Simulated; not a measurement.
# Fe9Mo3, r2SCAN: a self-consistent calculation at fixed positions

Program: an electronic-structure code (development build), plane waves with its own PAW datasets. The cell is a known structure type with other elements put in, at an estimated volume. It was generated, and needn't be a real material.

## Input

Lengths are in Å, energies in eV and positions fractional. Keys for the starting density, mixing and convergence are left out.

```yaml
crystal:
  lattice:
    - [4.79682, 0.0, 0.0]
    - [-2.39841, 1.384723, 7.675541]
    - [2.39841, -4.154168, 0.0]
  atoms:
    - { symbol: Fe, position: [0.5, 0.5, 0.5] }
    - { symbol: Fe, position: [0.579, 0.237, 0.579] }
    - { symbol: Fe, position: [0.579, 0.237, 0.079] }
    - { symbol: Fe, position: [0.079, 0.237, 0.579] }
    - { symbol: Fe, position: [0.421, 0.763, 0.421] }
    - { symbol: Fe, position: [0.921, 0.763, 0.421] }
    - { symbol: Fe, position: [0.421, 0.763, 0.921] }
    - { symbol: Mo, position: [0.0, 0.0, 0.0] }
    - { symbol: Mo, position: [0.143, 0.429, 0.143] }
    - { symbol: Mo, position: [0.857, 0.571, 0.857] }
    - { symbol: Fe, position: [0.333, 0.999, 0.333] }
    - { symbol: Fe, position: [0.667, 0.001, 0.667] }
kpoints:
  mp_grid: { grid: [5, 3, 5], shift: [0.5, 0.0, 0.5] }
magnetization:
  spin_polarized: false
scf:
  occupations: { method: fermi_dirac }
  lower_state_search: "off"
hamiltonian:
  pseudopotentials: { kind: paw }
  xc: r2scan
basis:
  ecutwfc: 500
```

## Result

- Free energy: -55267.1099 eV per cell, -4605.5925 eV per atom (its zero depends on the PAW datasets)
- Energy extrapolated to zero smearing: -55266.7622 eV per cell
- Valence electrons: 186
- k-points at the start of the run: 24
- Spin: not polarised

Electrons near each atom are the smooth valence density's integral over a sphere (radii in Å: Fe 1.40, Mo 1.40). The spheres may overlap, only waves up to 11 Å⁻¹ are summed, and the values aren't ionic charges.

| Atom | Electrons |
|---|---|
| Fe 1 | 16.08 |
| Fe 2 | 16.28 |
| Fe 3 | 16.28 |
| Fe 4 | 16.28 |
| Fe 5 | 16.28 |
| Fe 6 | 16.28 |
| Fe 7 | 16.28 |
| Mo 8 | 12.34 |
| Mo 9 | 12.40 |
| Mo 10 | 12.40 |
| Fe 11 | 16.49 |
| Fe 12 | 16.49 |

Long-wave Fourier components of the smooth valence density, as its integral over the cell times exp(-iG·r), in electrons:

| h k l | d, Å | Re | Im |
|---|---|---|---|
| 0 1 0 | 7.676 | 12.3 | 0.00 |
| 1 0 0 | 4.088 | -27.4 | 0.00 |
| 1 -1 1 | 4.088 | -27.4 | 0.00 |
| 0 0 1 | 4.088 | -27.4 | 0.00 |
| 0 1 -1 | 3.908 | -8.99 | 0.00 |
| 1 0 1 | 3.908 | -8.99 | 0.00 |
| 1 -1 0 | 3.908 | -8.99 | 0.00 |
| 0 2 0 | 3.838 | -16.2 | 0.00 |
| 1 -2 1 | 3.369 | 3.14 | 0.00 |
| 0 1 1 | 3.369 | 3.14 | 0.00 |
| 1 1 0 | 3.369 | 3.14 | 0.00 |
| 0 2 -1 | 3.085 | -0.68 | 0.00 |
| 1 1 1 | 3.085 | -0.68 | 0.00 |
| 1 -2 0 | 3.085 | -0.68 | 0.00 |

This state isn't known to be the ground state.
